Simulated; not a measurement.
# Co2O4, r2SCAN: a self-consistent calculation at fixed positions

Program: an electronic-structure code (development build), plane waves with its own PAW datasets. The cell is a known structure type with other elements put in, at an estimated volume. It was generated, and needn't be a real material.

## Input

Lengths are in Å, energies in eV and positions fractional. Keys for the starting density, mixing and convergence are left out.

```yaml
crystal:
  lattice:
    - [4.38601365, 0.0, 0.0]
    - [0.0, 4.38601365, 0.0]
    - [0.0, 0.0, 2.88315343]
  atoms:
    - { symbol: Co, position: [0.0, 0.0, 0.0], spin: 5.0 }
    - { symbol: Co, position: [0.5, 0.5, 0.5], spin: -5.0 }
    - { symbol: O, position: [0.304, 0.304, 0.0] }
    - { symbol: O, position: [0.696, 0.696, 0.0] }
    - { symbol: O, position: [0.804, 0.196, 0.5] }
    - { symbol: O, position: [0.196, 0.804, 0.5] }
kpoints:
  mp_grid: { grid: [4, 4, 6], shift: [0.5, 0.5, 0.0] }
magnetization:
  spin_polarized: true
scf:
  occupations: { method: fermi_dirac, width: 0.0307 }
hamiltonian:
  pseudopotentials: { kind: paw }
  xc: r2scan
basis:
  ecutwfc: 500
```

## Result

- Free energy: -12533.4652 eV per cell, -2088.9109 eV per atom (its zero depends on the PAW datasets)
- Energy extrapolated to zero smearing: -12533.4624 eV per cell
- Valence electrons: 58
- k-points at the start of the run: 24
- Spin: collinear
- Total spin moment of the cell: about 2.0 μB

Electrons near each atom are the smooth valence density's integral over a sphere (radii in Å: Co 1.39, O 0.95). The spheres may overlap, only waves up to 11 Å⁻¹ are summed, and the values aren't ionic charges. The spin moments are the program's own, from other spheres that don't overlap.

| Atom | Electrons | Spin moment, μB |
|---|---|---|
| Co 1 | 17.90 | 0.54 |
| Co 2 | 17.90 | 0.54 |
| O 3 | 5.65 | 0.21 |
| O 4 | 5.65 | 0.21 |
| O 5 | 5.65 | 0.21 |
| O 6 | 5.65 | 0.21 |

Long-wave Fourier components of the smooth valence density, as the integral over the cell of the density times exp(-iG·r), in electrons:

| h k l | d, Å | Re | Im |
|---|---|---|---|
| 1 1 0 | 3.101 | 27.0 | 0.00 |
| 1 -1 0 | 3.101 | 27.0 | 0.00 |
| 0 1 1 | 2.409 | 16.9 | 0.00 |
| 0 1 -1 | 2.409 | 16.9 | 0.00 |
| 1 0 1 | 2.409 | 16.9 | 0.00 |
| 1 0 -1 | 2.409 | 16.9 | 0.00 |
| 0 2 0 | 2.193 | 10.1 | 0.00 |
| 2 0 0 | 2.193 | 10.1 | 0.00 |
| 1 1 1 | 2.112 | -11.4 | 0.00 |
| 1 1 -1 | 2.112 | -11.4 | 0.00 |
| 1 -1 1 | 2.112 | 11.4 | 0.00 |
| 1 -1 -1 | 2.112 | 11.4 | 0.00 |
| 1 2 0 | 1.962 | 6.94 | 0.00 |
| 1 -2 0 | 1.962 | -6.94 | 0.00 |

This state isn't known to be the ground state.
